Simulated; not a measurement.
# Te2O4Tb4, PBE: a self-consistent calculation at fixed positions

Program: an electronic-structure code (development build), plane waves with its own PAW datasets. The cell is a slab in vacuum. It was generated, and needn't be a real material.

## Input

Lengths are in Å, energies in eV and positions fractional. Keys for the starting density, mixing and convergence are left out.

```yaml
crystal:
  lattice:
    - [3.893834, 0.0, 0.0]
    - [2.05034, 6.596282, 0.0]
    - [0.0, 0.0, 16.210072]
  atoms:
    - { symbol: Te, position: [0.867024, 0.131362, 0.119336] }
    - { symbol: Te, position: [0.879399, 0.331367, 0.349962] }
    - { symbol: O, position: [0.654691, 0.634199, 0.171068] }
    - { symbol: O, position: [0.534736, 0.805297, 0.422299] }
    - { symbol: O, position: [0.210137, 0.522178, 0.052044] }
    - { symbol: O, position: [0.124459, 0.72284, 0.281874] }
    - { symbol: Tb, position: [0.297212, 0.457328, 0.203983] }
    - { symbol: Tb, position: [0.157958, 0.67562, 0.440676] }
    - { symbol: Tb, position: [0.622171, 0.712522, 0.038081] }
    - { symbol: Tb, position: [0.486183, 0.887661, 0.273354] }
kpoints:
  mp_grid: { grid: [5, 3, 1], shift: [0.5, 0.5, 0.0] }
magnetization:
  spin_polarized: false
scf:
  occupations: { method: fermi_dirac }
  lower_state_search: "off"
hamiltonian:
  pseudopotentials: { kind: paw }
  xc: pbe
basis:
  ecutwfc: 420
```

## Result

- Free energy: -55996.5397 eV per cell, -5599.6540 eV per atom (its zero depends on the PAW datasets)
- Energy extrapolated to zero smearing: -55994.9775 eV per cell
- Valence electrons: 132
- k-points at the start of the run: 8
- Spin: not polarised

Electrons near each atom are the smooth valence density's integral over a sphere (radii in Å: Te 1.40, O 0.95, Tb 1.40). The spheres may overlap, only waves up to 11 Å⁻¹ are summed, and the values aren't ionic charges.

| Atom | Electrons |
|---|---|
| Te 1 | 14.08 |
| Te 2 | 14.13 |
| O 3 | 5.67 |
| O 4 | 5.69 |
| O 5 | 5.54 |
| O 6 | 5.71 |
| Tb 7 | 16.99 |
| Tb 8 | 17.11 |
| Tb 9 | 16.87 |
| Tb 10 | 16.95 |

Long-wave Fourier components of the smooth valence density, as its integral over the cell times exp(-iG·r), in electrons:

| h k l | d, Å | Re | Im |
|---|---|---|---|
| 0 0 1 | 16.210 | 7.66 | -86.7 |
| 0 0 2 | 8.105 | -7.12 | -2.66 |
| 0 1 0 | 6.596 | -20.7 | 30.6 |
| 0 1 1 | 6.110 | 9.67 | 6.30 |
| 0 1 -1 | 6.110 | -12.0 | -15.1 |
| 0 0 3 | 5.403 | 4.17 | -20.2 |
| 0 1 2 | 5.116 | -13.6 | 17.3 |
| 0 1 -2 | 5.116 | 3.86 | 15.1 |
| 0 1 3 | 4.180 | 10.2 | 12.1 |
| 0 1 -3 | 4.180 | -1.30 | 0.16 |
| 0 0 4 | 4.053 | 6.51 | 0.04 |
| 1 1 0 | 3.750 | 3.12 | -6.81 |
| 1 0 0 | 3.718 | -6.97 | -3.25 |
| 1 1 1 | 3.654 | -8.33 | -6.60 |

This state isn't known to be the ground state.
